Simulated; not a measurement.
# BaVO3, a composed functional: a self-consistent calculation at fixed positions

Program: an electronic-structure code (development build), plane waves with its own PAW datasets. The cell is a known structure type with other elements put in, at an estimated volume. It was generated, and needn't be a real material.

## Input

Lengths are in Å, energies in eV and positions fractional. Keys for the starting density, mixing and convergence are left out.

```yaml
crystal:
  lattice:
    - [4.105235, 0.0, 0.0]
    - [0.0, 4.105235, 0.0]
    - [0.0, 0.0, 4.105235]
  atoms:
    - { symbol: Ba, position: [0.5, 0.5, 0.5] }
    - { symbol: V, position: [0.0, 0.0, 0.0] }
    - { symbol: O, position: [0.0, 0.5, 0.0] }
    - { symbol: O, position: [0.5, 0.0, 0.0] }
    - { symbol: O, position: [0.0, 0.0, 0.5] }
kpoints:
  mp_grid: { grid: [5, 5, 5], shift: [0.5, 0.5, 0.5] }
magnetization:
  spin_polarized: false
scf:
  occupations: { method: fermi_dirac }
  lower_state_search: "off"
hamiltonian:
  pseudopotentials: { kind: paw }
  xc: { exchange: r2scan, correlation: pbe }
basis:
  ecutwfc: 500
```

## Result

- Free energy: -10592.8361 eV per cell, -2118.5672 eV per atom (its zero depends on the PAW datasets)
- Energy extrapolated to zero smearing: -10592.8138 eV per cell
- Valence electrons: 41
- k-points at the start of the run: 10
- Spin: not polarised

Electrons near each atom are the smooth valence density's integral over a sphere (radii in Å: Ba 1.40, V 1.40, O 0.95). The spheres may overlap, only waves up to 11 Å⁻¹ are summed, and the values aren't ionic charges.

| Atom | Electrons |
|---|---|
| Ba 1 | 7.37 |
| V 2 | 12.38 |
| O 3 | 5.66 |
| O 4 | 5.66 |
| O 5 | 5.66 |

Long-wave Fourier components of the smooth valence density, as its integral over the cell times exp(-iG·r), in electrons:

| h k l | d, Å | Re | Im |
|---|---|---|---|
| 0 0 1 | 4.105 | 9.59 | 0.00 |
| 0 1 0 | 4.105 | 9.59 | 0.00 |
| 1 0 0 | 4.105 | 9.59 | 0.00 |
| 0 1 1 | 2.903 | 6.69 | 0.00 |
| 0 1 -1 | 2.903 | 6.69 | 0.00 |
| 1 0 1 | 2.903 | 6.69 | 0.00 |
| 1 0 -1 | 2.903 | 6.69 | 0.00 |
| 1 1 0 | 2.903 | 6.69 | 0.00 |
| 1 -1 0 | 2.903 | 6.69 | 0.00 |
| 1 1 1 | 2.370 | -6.38 | 0.00 |
| 1 1 -1 | 2.370 | -6.38 | 0.00 |
| 1 -1 1 | 2.370 | -6.38 | 0.00 |
| 1 -1 -1 | 2.370 | -6.38 | 0.00 |
| 0 0 2 | 2.053 | 16.2 | 0.00 |

This state isn't known to be the ground state.
